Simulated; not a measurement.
# F6CdAsP, PBE: a self-consistent calculation at fixed positions

Program: an electronic-structure code (development build), plane waves with its own PAW datasets. The cell is a crystal's, with a point defect. It was generated, and needn't be a real material.

## Input

Lengths are in Å, energies in eV and positions fractional. Keys for the starting density, mixing and convergence are left out.

```yaml
crystal:
  lattice:
    - [5.657138, 0.002754, -0.003918]
    - [-2.826184, 4.883089, 0.009403]
    - [-2.831506, 1.634964, 5.401243]
  atoms:
    - { symbol: F, position: [0.24462, 0.067068, 0.777928] }
    - { symbol: F, position: [0.9023, 0.354164, 0.77305] }
    - { symbol: F, position: [0.623485, 0.748105, 0.801053] }
    - { symbol: F, position: [0.751093, 0.901821, 0.237524] }
    - { symbol: F, position: [0.120525, 0.62889, 0.23771] }
    - { symbol: F, position: [0.385375, 0.244814, 0.197994] }
    - { symbol: Cd, position: [0.523033, 0.508526, 0.504956] }
    - { symbol: As, position: [0.014185, 0.99111, 0.002732] }
    - { symbol: P, position: [0.284725, 0.85198, 0.681209] }
kpoints:
  mp_grid: { grid: [4, 4, 4], shift: [0.5, 0.5, 0.5] }
magnetization:
  spin_polarized: false
scf:
  occupations: { method: fermi_dirac }
  lower_state_search: "off"
hamiltonian:
  pseudopotentials: { kind: paw }
  xc: pbe
basis:
  ecutwfc: 420
```

## Result

- Free energy: -18712.0643 eV per cell, -2079.1183 eV per atom (its zero depends on the PAW datasets)
- Energy extrapolated to zero smearing: -18712.0048 eV per cell
- Valence electrons: 82
- k-points at the start of the run: 32
- Spin: not polarised

Electrons near each atom are the smooth valence density's integral over a sphere (radii in Å: F 0.96, Cd 1.40, As 1.40, P 1.39). The spheres may overlap, only waves up to 11 Å⁻¹ are summed, and the values aren't ionic charges.

| Atom | Electrons |
|---|---|
| F 1 | 6.76 |
| F 2 | 6.64 |
| F 3 | 6.67 |
| F 4 | 6.62 |
| F 5 | 6.63 |
| F 6 | 6.63 |
| Cd 7 | 18.42 |
| As 8 | 13.67 |
| P 9 | 4.61 |

Long-wave Fourier components of the smooth valence density, as its integral over the cell times exp(-iG·r), in electrons:

| h k l | d, Å | Re | Im |
|---|---|---|---|
| 0 0 1 | 5.397 | 1.25 | 2.96 |
| 1 0 0 | 4.688 | -4.18 | -2.00 |
| 1 -1 -1 | 4.688 | -1.92 | 2.37 |
| 0 1 0 | 4.672 | 0.12 | 4.47 |
| 1 0 -1 | 4.190 | 27.0 | -2.28 |
| 0 1 1 | 4.188 | 28.8 | -0.23 |
| 1 -1 0 | 4.183 | 27.1 | -3.66 |
| 1 -1 -2 | 3.123 | 27.6 | -3.13 |
| 1 0 1 | 3.120 | 20.5 | -2.50 |
| 0 1 -1 | 3.112 | 21.5 | -2.07 |
| 2 -1 -1 | 2.829 | 6.51 | -3.60 |
| 1 1 0 | 2.823 | 10.5 | -4.18 |
| 1 -2 -1 | 2.821 | 6.97 | 1.12 |
| 0 1 2 | 2.703 | -8.30 | 0.05 |

This state isn't known to be the ground state.
